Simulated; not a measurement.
# O2F2Cl2, PBE: a self-consistent calculation at fixed positions

Program: an electronic-structure code (development build), plane waves with its own PAW datasets. The cell is a known structure type with other elements put in, then strained and with its atoms displaced. It was generated, and needn't be a real material.

## Input

Lengths are in Å, energies in eV and positions fractional. Keys for the starting density, mixing and convergence are left out.

```yaml
crystal:
  lattice:
    - [3.349625, -0.039793, -0.021291]
    - [-0.039793, 3.38627, -0.09962]
    - [-0.035954, -0.168228, 5.746271]
  atoms:
    - { symbol: O, position: [0.987756, 0.016412, 0.996586] }
    - { symbol: O, position: [0.50744, 0.503173, 0.001317] }
    - { symbol: F, position: [0.010305, 0.509873, 0.167552] }
    - { symbol: F, position: [0.497758, 0.979158, 0.834922] }
    - { symbol: Cl, position: [0.008618, 0.49834, 0.630343] }
    - { symbol: Cl, position: [0.502304, 0.015371, 0.369781] }
kpoints:
  mp_grid: { grid: [5, 5, 3], shift: [0.0, 0.0, 0.0] }
magnetization:
  spin_polarized: false
scf:
  occupations: { method: fermi_dirac }
  lower_state_search: "off"
hamiltonian:
  pseudopotentials: { kind: paw }
  xc: pbe
basis:
  ecutwfc: 420
```

## Result

- Free energy: -4889.8561 eV per cell, -814.9760 eV per atom (its zero depends on the PAW datasets)
- Energy extrapolated to zero smearing: -4889.6988 eV per cell
- Valence electrons: 40
- k-points at the start of the run: 38
- Spin: not polarised

Electrons near each atom are the smooth valence density's integral over a sphere (radii in Å: O 0.95, F 0.96, Cl 1.28). The spheres may overlap, only waves up to 11 Å⁻¹ are summed, and the values aren't ionic charges.

| Atom | Electrons |
|---|---|
| O 1 | 5.16 |
| O 2 | 5.16 |
| F 3 | 6.49 |
| F 4 | 6.49 |
| Cl 5 | 5.92 |
| Cl 6 | 5.92 |

Long-wave Fourier components of the smooth valence density, as its integral over the cell times exp(-iG·r), in electrons:

| h k l | d, Å | Re | Im |
|---|---|---|---|
| 0 0 1 | 5.738 | 9.52 | 0.02 |
| 0 1 0 | 3.381 | -0.09 | 0.29 |
| 1 0 0 | 3.349 | -0.02 | -0.04 |
| 0 1 -1 | 2.991 | 0.52 | -3.95 |
| 1 0 -1 | 2.910 | -0.01 | 4.58 |
| 1 0 1 | 2.875 | -0.14 | -3.83 |
| 0 0 2 | 2.869 | 2.54 | 0.19 |
| 0 1 1 | 2.841 | -0.43 | 4.81 |
| 1 -1 0 | 2.409 | -6.72 | 1.04 |
| 1 1 0 | 2.351 | -6.43 | -0.06 |
| 0 1 -2 | 2.254 | 0.14 | -12.2 |
| 1 -1 1 | 2.247 | 4.12 | 0.88 |
| 1 1 -1 | 2.215 | 3.58 | -0.62 |
| 1 -1 -1 | 2.196 | 5.21 | 0.66 |

This state isn't known to be the ground state.
